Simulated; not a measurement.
# La3Br8, PBE: a self-consistent calculation at fixed positions

Program: an electronic-structure code (development build), plane waves with its own PAW datasets. The cell is a crystal's, with a point defect. It was generated, and needn't be a real material.

## Input

Lengths are in Å, energies in eV and positions fractional. Keys for the starting density, mixing and convergence are left out.

```yaml
crystal:
  lattice:
    - [6.15263, 3.463565, -0.005758]
    - [-2.09145, 3.53384, -0.018935]
    - [2.052934, 3.437455, 13.856161]
  atoms:
    - { symbol: La, position: [0.364577, 0.374628, 0.244128] }
    - { symbol: La, position: [0.141772, 0.150996, 0.751724] }
    - { symbol: La, position: [0.603663, 0.632225, 0.75483] }
    - { symbol: Br, position: [0.447849, 0.768544, 0.395042] }
    - { symbol: Br, position: [0.980152, 0.271596, 0.398005] }
    - { symbol: Br, position: [0.41533, 0.023862, 0.888206] }
    - { symbol: Br, position: [0.855038, 0.534838, 0.905794] }
    - { symbol: Br, position: [0.125685, 0.425035, 0.096103] }
    - { symbol: Br, position: [0.614487, 0.910262, 0.108255] }
    - { symbol: Br, position: [0.994704, 0.682798, 0.62169] }
    - { symbol: Br, position: [0.518968, 0.17416, 0.60505] }
kpoints:
  mp_grid: { grid: [3, 5, 2], shift: [0.5, 0.5, 0.5] }
magnetization:
  spin_polarized: false
scf:
  occupations: { method: fermi_dirac }
  lower_state_search: "off"
hamiltonian:
  pseudopotentials: { kind: paw }
  xc: pbe
basis:
  ecutwfc: 420
```

## Result

- Free energy: -41033.3689 eV per cell, -3730.3063 eV per atom (its zero depends on the PAW datasets)
- Energy extrapolated to zero smearing: -41033.2484 eV per cell
- Valence electrons: 89
- k-points at the start of the run: 15
- Spin: not polarised

Electrons near each atom are the smooth valence density's integral over a sphere (radii in Å: La 1.40, Br 1.40). The spheres may overlap, only waves up to 11 Å⁻¹ are summed, and the values aren't ionic charges.

| Atom | Electrons |
|---|---|
| La 1 | 8.06 |
| La 2 | 8.14 |
| La 3 | 8.21 |
| Br 4 | 6.05 |
| Br 5 | 5.99 |
| Br 6 | 6.11 |
| Br 7 | 6.01 |
| Br 8 | 6.02 |
| Br 9 | 6.07 |
| Br 10 | 6.07 |
| Br 11 | 6.06 |

Long-wave Fourier components of the smooth valence density, as its integral over the cell times exp(-iG·r), in electrons:

| h k l | d, Å | Re | Im |
|---|---|---|---|
| 0 0 1 | 13.868 | 1.41 | 10.7 |
| 0 0 2 | 6.934 | -14.3 | -0.12 |
| 1 0 0 | 6.844 | -8.35 | -6.83 |
| 1 0 1 | 6.838 | -7.96 | 4.87 |
| 1 0 -1 | 5.615 | 5.04 | -2.13 |
| 1 0 2 | 5.606 | 6.33 | 6.49 |
| 0 0 3 | 4.623 | 0.32 | -8.66 |
| 1 0 -2 | 4.365 | 5.59 | 6.94 |
| 1 0 3 | 4.358 | 3.89 | -4.71 |
| 0 1 0 | 4.066 | -4.91 | -3.72 |
| 0 1 1 | 4.056 | -4.97 | 4.47 |
| 0 1 -1 | 3.765 | 2.63 | -2.96 |
| 0 1 2 | 3.739 | 3.21 | 3.45 |
| 1 -1 0 | 3.583 | 2.52 | 3.66 |

This state isn't known to be the ground state.
